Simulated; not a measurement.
# HfGe6Fe6, r2SCAN: a self-consistent calculation at fixed positions

Program: an electronic-structure code (development build), plane waves with its own PAW datasets. The cell is strained, with displaced atoms. It was generated, and needn't be a real material.

## Input

Lengths are in Å, energies in eV and positions fractional. Keys for the starting density, mixing and convergence are left out.

```yaml
crystal:
  lattice:
    - [2.48823, 4.485855, -0.023598]
    - [-2.592331, 4.545958, 0.034302]
    - [-0.092783, 0.009904, 7.680553]
  atoms:
    - { symbol: Hf, position: [0.012548, 0.993238, 0.996872] }
    - { symbol: Ge, position: [0.33865, 0.336415, 0.491598] }
    - { symbol: Ge, position: [0.655177, 0.668505, 0.498133] }
    - { symbol: Ge, position: [0.342601, 0.315149, 0.991556] }
    - { symbol: Ge, position: [0.67129, 0.653581, 0.004015] }
    - { symbol: Ge, position: [0.985864, 0.997403, 0.341839] }
    - { symbol: Ge, position: [0.990474, 0.996599, 0.657653] }
    - { symbol: Fe, position: [0.498621, 0.52103, 0.249722] }
    - { symbol: Fe, position: [0.501177, 0.997262, 0.249392] }
    - { symbol: Fe, position: [0.004489, 0.489356, 0.242562] }
    - { symbol: Fe, position: [0.005565, 0.496976, 0.749967] }
    - { symbol: Fe, position: [0.498069, 0.00022, 0.751017] }
    - { symbol: Fe, position: [0.512295, 0.493766, 0.761052] }
kpoints:
  mp_grid: { grid: [4, 4, 3], shift: [0.5, 0.0, 0.0] }
magnetization:
  spin_polarized: false
scf:
  occupations: { method: gaussian, width: 0.2252 }
  lower_state_search: "off"
hamiltonian:
  pseudopotentials: { kind: paw }
  xc: r2scan
basis:
  ecutwfc: 500
```

## Result

- Free energy: -68463.7497 eV per cell, -5266.4423 eV per atom (its zero depends on the PAW datasets)
- Energy extrapolated to zero smearing: -68463.5198 eV per cell
- Valence electrons: 206
- k-points at the start of the run: 24
- Spin: not polarised

Electrons near each atom are the smooth valence density's integral over a sphere (radii in Å: Hf 1.40, Ge 1.40, Fe 1.40). The spheres may overlap, only waves up to 11 Å⁻¹ are summed, and the values aren't ionic charges.

| Atom | Electrons |
|---|---|
| Hf 1 | 23.97 |
| Ge 2 | 13.31 |
| Ge 3 | 13.35 |
| Ge 4 | 13.53 |
| Ge 5 | 13.56 |
| Ge 6 | 13.17 |
| Ge 7 | 13.17 |
| Fe 8 | 16.17 |
| Fe 9 | 16.15 |
| Fe 10 | 16.13 |
| Fe 11 | 16.10 |
| Fe 12 | 16.12 |
| Fe 13 | 16.11 |

Long-wave Fourier components of the smooth valence density, as its integral over the cell times exp(-iG·r), in electrons:

| h k l | d, Å | Re | Im |
|---|---|---|---|
| 0 0 1 | 7.679 | 11.8 | -0.05 |
| 1 1 0 | 4.515 | -5.17 | -2.11 |
| 0 1 0 | 4.471 | -5.66 | 0.73 |
| 1 0 0 | 4.383 | -7.50 | 0.32 |
| 0 1 1 | 3.901 | 9.19 | -0.11 |
| 1 1 1 | 3.896 | 5.20 | -1.91 |
| 1 1 -1 | 3.889 | 9.04 | -3.04 |
| 0 0 2 | 3.840 | -22.9 | 3.40 |
| 1 0 -1 | 3.838 | 8.29 | -2.36 |
| 0 1 -1 | 3.828 | 4.76 | -1.22 |
| 1 0 1 | 3.776 | 7.96 | -1.02 |
| 0 1 2 | 2.945 | 15.0 | -0.91 |
| 1 1 2 | 2.928 | 12.0 | 2.64 |
| 1 1 -2 | 2.922 | 16.2 | -1.96 |

This state isn't known to be the ground state.
